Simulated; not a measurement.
# Os2YSi2, a composed functional: a self-consistent calculation at fixed positions

Program: an electronic-structure code (development build), plane waves with its own PAW datasets. The cell is a crystal's, with a point defect. It was generated, and needn't be a real material.

## Input

Lengths are in Å, energies in eV and positions fractional. Keys for the starting density, mixing and convergence are left out.

```yaml
crystal:
  lattice:
    - [0.000772, 4.039655, 0.001323]
    - [4.037737, 0.000772, -0.001956]
    - [2.021546, 2.018664, -4.725616]
  atoms:
    - { symbol: Os, position: [0.985131, 0.993976, 0.014942], spin: 2.0 }
    - { symbol: Os, position: [0.769858, 0.251052, 0.492955], spin: 2.0 }
    - { symbol: "Y", position: [0.251481, 0.754281, 0.507865] }
    - { symbol: Si, position: [0.381321, 0.375181, 0.253757] }
    - { symbol: Si, position: [0.617335, 0.59384, 0.768107] }
kpoints:
  mp_grid: { grid: [5, 5, 4], shift: [0, 0, 0] }
magnetization:
  spin_polarized: true
scf:
  occupations: { method: methfessel_paxton, width: 0.0286 }
hamiltonian:
  pseudopotentials: { kind: paw }
  xc: { preset: r2scan0, exx: 0.398 }
basis:
  ecutwfc: 500
```

## Result

- Free energy: -27913.7244 eV per cell, -5582.7449 eV per atom (its zero depends on the PAW datasets)
- Energy extrapolated to zero smearing: -27913.7244 eV per cell
- Valence electrons: 51
- k-points at the start of the run: 51
- Spin: collinear
- Total spin moment of the cell: about 1.9 μB

Electrons near each atom are the smooth valence density's integral over a sphere (radii in Å: Os 1.40, Y 1.40, Si 1.40). The spheres may overlap, only waves up to 11 Å⁻¹ are summed, and the values aren't ionic charges. The spin moments are the program's own, from other spheres that don't overlap.

| Atom | Electrons | Spin moment, μB |
|---|---|---|
| Os 1 | 14.43 | 2.06 |
| Os 2 | 15.39 | 0.01 |
| Y 3 | 9.79 | -0.05 |
| Si 4 | 4.33 | -0.03 |
| Si 5 | 4.13 | -0.03 |

Long-wave Fourier components of the smooth valence density, as its integral over the cell times exp(-iG·r), in electrons:

| h k l | d, Å | Re | Im |
|---|---|---|---|
| 0 0 1 | 4.725 | -7.85 | -1.37 |
| 1 0 0 | 3.715 | 9.57 | 5.32 |
| 0 1 1 | 3.714 | 7.62 | 3.70 |
| 1 0 1 | 3.714 | 7.91 | -4.20 |
| 0 1 0 | 3.712 | 8.28 | -4.23 |
| 1 1 1 | 2.856 | -3.17 | 1.60 |
| 1 -1 0 | 2.855 | -3.16 | 1.24 |
| 1 0 -1 | 2.485 | 6.38 | -1.58 |
| 0 1 2 | 2.485 | 9.01 | -4.22 |
| 1 0 2 | 2.483 | 7.73 | 2.34 |
| 0 1 -1 | 2.482 | 8.26 | 4.16 |
| 1 -1 -1 | 2.445 | 17.8 | 0.21 |
| 1 1 2 | 2.445 | 17.9 | -1.26 |
| 1 1 0 | 2.444 | 18.0 | -0.13 |

This state isn't known to be the ground state.
